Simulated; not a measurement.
# Al3N3B, HSE06: a self-consistent calculation at fixed positions

Program: an electronic-structure code (development build), plane waves with its own PAW datasets. The cell is a known structure type with other elements put in, at an estimated volume. It was generated, and needn't be a real material.

## Input

Lengths are in Å, energies in eV and positions fractional. Keys for the starting density, mixing and convergence are left out.

```yaml
crystal:
  lattice:
    - [3.08436, 0.0, 0.0]
    - [0.0, 3.124544, 0.0]
    - [0.0, 0.0, 7.678245]
  atoms:
    - { symbol: Al, position: [0.0, 0.0, 0.0] }
    - { symbol: Al, position: [0.5, 0.5, 0.267] }
    - { symbol: Al, position: [0.5, 0.5, 0.733] }
    - { symbol: "N", position: [0.5, 0.5, 0.0] }
    - { symbol: "N", position: [0.0, 0.0, 0.3263] }
    - { symbol: "N", position: [0.0, 0.0, 0.6737] }
    - { symbol: B, position: [0.0, 0.0, 0.5] }
kpoints:
  mp_grid: { grid: [4, 4, 2], shift: [0, 0, 0] }
magnetization:
  spin_polarized: false
scf:
  occupations: { method: fermi_dirac }
hamiltonian:
  pseudopotentials: { kind: paw }
  xc: hse06
basis:
  ecutwfc: 420
```

## Result

The hybrid ran on the mesh above. Its free energy and density were then corrected to a 6×6×3 mesh, by adding the change that a PBE run showed between the two meshes.

- Free energy: -2920.7979 eV per cell, -417.2568 eV per atom (its zero depends on the PAW datasets)
- Valence electrons: 27
- k-points at the start of the run: 18
- Spin: not polarised

Electrons near each atom are the smooth valence density's integral over a sphere (radii in Å: Al 1.40, N 1.02, B 1.15). The spheres may overlap, only waves up to 11 Å⁻¹ are summed, and the values aren't ionic charges.

| Atom | Electrons |
|---|---|
| Al 1 | 2.24 |
| Al 2 | 2.28 |
| Al 3 | 2.28 |
| N 4 | 4.94 |
| N 5 | 5.19 |
| N 6 | 5.19 |
| B 7 | 4.41 |

Long-wave Fourier components of the smooth valence density, as its integral over the cell times exp(-iG·r), in electrons:

| h k l | d, Å | Re | Im |
|---|---|---|---|
| 0 0 1 | 7.678 | -0.51 | 0.00 |
| 0 0 2 | 3.839 | 0.36 | 0.00 |
| 0 1 0 | 3.124 | 4.26 | 0.00 |
| 1 0 0 | 3.084 | 4.23 | 0.00 |
| 0 1 1 | 2.894 | -7.08 | 0.00 |
| 0 1 -1 | 2.894 | -7.08 | 0.00 |
| 1 0 1 | 2.862 | -7.03 | 0.00 |
| 1 0 -1 | 2.862 | -7.03 | 0.00 |
| 0 0 3 | 2.559 | 8.15 | 0.00 |
| 0 1 2 | 2.423 | -5.07 | 0.00 |
| 0 1 -2 | 2.423 | -5.07 | 0.00 |
| 1 0 2 | 2.405 | -5.05 | 0.00 |
| 1 0 -2 | 2.405 | -5.05 | 0.00 |
| 1 1 0 | 2.195 | 7.84 | 0.00 |

This state isn't known to be the ground state.
